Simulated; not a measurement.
# S8Ag4Au2P2, PBE: a self-consistent calculation at fixed positions

Program: an electronic-structure code (development build), plane waves with its own PAW datasets. The cell is a known structure type with other elements put in, then strained and with its atoms displaced. It was generated, and needn't be a real material.

## Input

Lengths are in Å, energies in eV and positions fractional. Keys for the starting density, mixing and convergence are left out.

```yaml
crystal:
  lattice:
    - [6.236974, 0.06219, -0.265551]
    - [0.064212, 6.440357, -0.072679]
    - [-0.971603, -0.105889, 8.803656]
  atoms:
    - { symbol: S, position: [0.883212, 0.489808, 0.224925] }
    - { symbol: S, position: [0.12822, 0.986554, 0.775763] }
    - { symbol: S, position: [0.120661, 0.515635, 0.764764] }
    - { symbol: S, position: [0.87568, 0.003325, 0.228578] }
    - { symbol: Ag, position: [0.422926, 0.257074, 0.157695] }
    - { symbol: Ag, position: [0.577361, 0.754898, 0.845287] }
    - { symbol: S, position: [0.291077, 0.234251, 0.509781] }
    - { symbol: S, position: [0.696254, 0.755737, 0.490086] }
    - { symbol: Au, position: [0.005019, 0.490811, 0.992694] }
    - { symbol: Au, position: [0.006698, 0.007728, 0.011811] }
    - { symbol: P, position: [0.263162, 0.249029, 0.738562] }
    - { symbol: P, position: [0.719472, 0.746624, 0.282726] }
    - { symbol: Ag, position: [0.800717, 0.24642, 0.546314] }
    - { symbol: Ag, position: [0.22022, 0.75568, 0.454906] }
    - { symbol: S, position: [0.554882, 0.243145, 0.823986] }
    - { symbol: S, position: [0.439811, 0.748385, 0.143729] }
kpoints:
  mp_grid: { grid: [3, 3, 2], shift: [0.0, 0.0, 0.0] }
magnetization:
  spin_polarized: false
scf:
  occupations: { method: fermi_dirac }
  lower_state_search: "off"
hamiltonian:
  pseudopotentials: { kind: paw }
  xc: pbe
basis:
  ecutwfc: 420
```

## Result

- Free energy: -65386.1011 eV per cell, -4086.6313 eV per atom (its zero depends on the PAW datasets)
- Energy extrapolated to zero smearing: -65386.0540 eV per cell
- Valence electrons: 172
- k-points at the start of the run: 10
- Spin: not polarised

Electrons near each atom are the smooth valence density's integral over a sphere (radii in Å: S 1.32, Ag 1.40, Au 1.40, P 1.39). The spheres may overlap, only waves up to 11 Å⁻¹ are summed, and the values aren't ionic charges.

| Atom | Electrons |
|---|---|
| S 1 | 5.58 |
| S 2 | 5.63 |
| S 3 | 5.70 |
| S 4 | 5.66 |
| Ag 5 | 17.72 |
| Ag 6 | 17.73 |
| S 7 | 5.36 |
| S 8 | 5.59 |
| Au 9 | 17.96 |
| Au 10 | 17.98 |
| P 11 | 6.27 |
| P 12 | 6.12 |
| Ag 13 | 17.72 |
| Ag 14 | 17.72 |
| S 15 | 5.61 |
| S 16 | 5.45 |

Long-wave Fourier components of the smooth valence density, as its integral over the cell times exp(-iG·r), in electrons:

| h k l | d, Å | Re | Im |
|---|---|---|---|
| 0 0 1 | 8.753 | 17.8 | 0.08 |
| 0 1 0 | 6.438 | 1.59 | -1.36 |
| 1 0 0 | 6.170 | 12.7 | -2.29 |
| 1 0 -1 | 5.446 | 12.4 | -1.05 |
| 0 1 -1 | 5.240 | 2.52 | -0.39 |
| 0 1 1 | 5.134 | -5.38 | -1.72 |
| 1 0 1 | 4.717 | 2.39 | -0.96 |
| 1 1 0 | 4.493 | 5.19 | -3.99 |
| 1 -1 0 | 4.417 | -5.52 | 3.78 |
| 0 0 2 | 4.376 | 27.4 | -1.03 |
| 1 1 -1 | 4.217 | -42.6 | 2.91 |
| 1 -1 -1 | 4.101 | 42.5 | 3.46 |
| 1 0 -2 | 3.856 | 34.2 | 0.44 |
| 1 1 1 | 3.808 | -9.25 | -2.14 |

This state isn't known to be the ground state.
